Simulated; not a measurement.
# O2LiCr, a composed functional: a self-consistent calculation at fixed positions

Program: an electronic-structure code (development build), plane waves with its own PAW datasets. The cell is strained, with displaced atoms. It was generated, and needn't be a real material.

## Input

Lengths are in Å, energies in eV and positions fractional. Keys for the starting density, mixing and convergence are left out.

```yaml
crystal:
  lattice:
    - [2.80785, 0.001654, 0.0071]
    - [-1.402493, 2.536127, -0.024502]
    - [0.010818, -1.731416, 4.818734]
  atoms:
    - { symbol: O, position: [0.239798, 0.472913, 0.713321] }
    - { symbol: O, position: [0.741745, 0.523825, 0.290795] }
    - { symbol: Li, position: [0.979871, 0.002978, 0.99956] }
    - { symbol: Cr, position: [0.492122, 0.985713, 0.51046], spin: 3.0 }
kpoints:
  mp_grid: { grid: [7, 7, 4], shift: [0, 0, 0] }
magnetization:
  spin_polarized: true
scf:
  occupations: { method: fermi_dirac }
hamiltonian:
  pseudopotentials: { kind: paw }
  xc:
    exchange: hjs_pbesol
    correlation: pbesol
    exx: { coeff: 0.179, omega: 0.272 }
basis:
  ecutwfc: 420
```

## Result

- Free energy: -4685.6735 eV per cell, -1171.4184 eV per atom (its zero depends on the PAW datasets)
- Energy extrapolated to zero smearing: -4685.6735 eV per cell
- Valence electrons: 29
- k-points at the start of the run: 99
- Spin: collinear
- Total spin moment of the cell: about 3.0 μB

Electrons near each atom are the smooth valence density's integral over a sphere (radii in Å: O 0.95, Li 1.40, Cr 1.40). The spheres may overlap, only waves up to 11 Å⁻¹ are summed, and the values aren't ionic charges. The spin moments are the program's own, from other spheres that don't overlap.

| Atom | Electrons | Spin moment, μB |
|---|---|---|
| O 1 | 5.85 | 0.05 |
| O 2 | 5.81 | 0.04 |
| Li 3 | 3.23 | 0.00 |
| Cr 4 | 14.68 | 2.32 |

Long-wave Fourier components of the smooth valence density, as the integral over the cell of the density times exp(-iG·r), in electrons:

| h k l | d, Å | Re | Im |
|---|---|---|---|
| 0 0 1 | 4.804 | -11.8 | 0.78 |
| 0 1 -1 | 2.505 | -5.75 | -1.29 |
| 1 0 0 | 2.421 | -6.26 | -0.19 |
| 1 -1 0 | 2.416 | -5.12 | 0.62 |
| 0 0 2 | 2.402 | 2.82 | -0.86 |
| 0 1 0 | 2.380 | 2.05 | 0.60 |
| 1 -1 1 | 2.333 | 1.97 | -0.84 |
| 1 0 -1 | 2.329 | 2.15 | 0.59 |
| 0 1 -2 | 2.091 | 14.5 | 1.71 |
| 1 0 1 | 2.027 | 14.2 | 0.35 |
| 1 -1 -1 | 2.018 | 13.8 | 0.73 |
| 0 1 1 | 1.889 | -2.60 | -0.19 |
| 1 -1 2 | 1.881 | -2.88 | 1.32 |
| 1 0 -2 | 1.874 | -2.10 | -0.72 |

This state isn't known to be the ground state. A hybrid can settle in a wrong state on a partly filled d or f shell, so these values are doubtful.
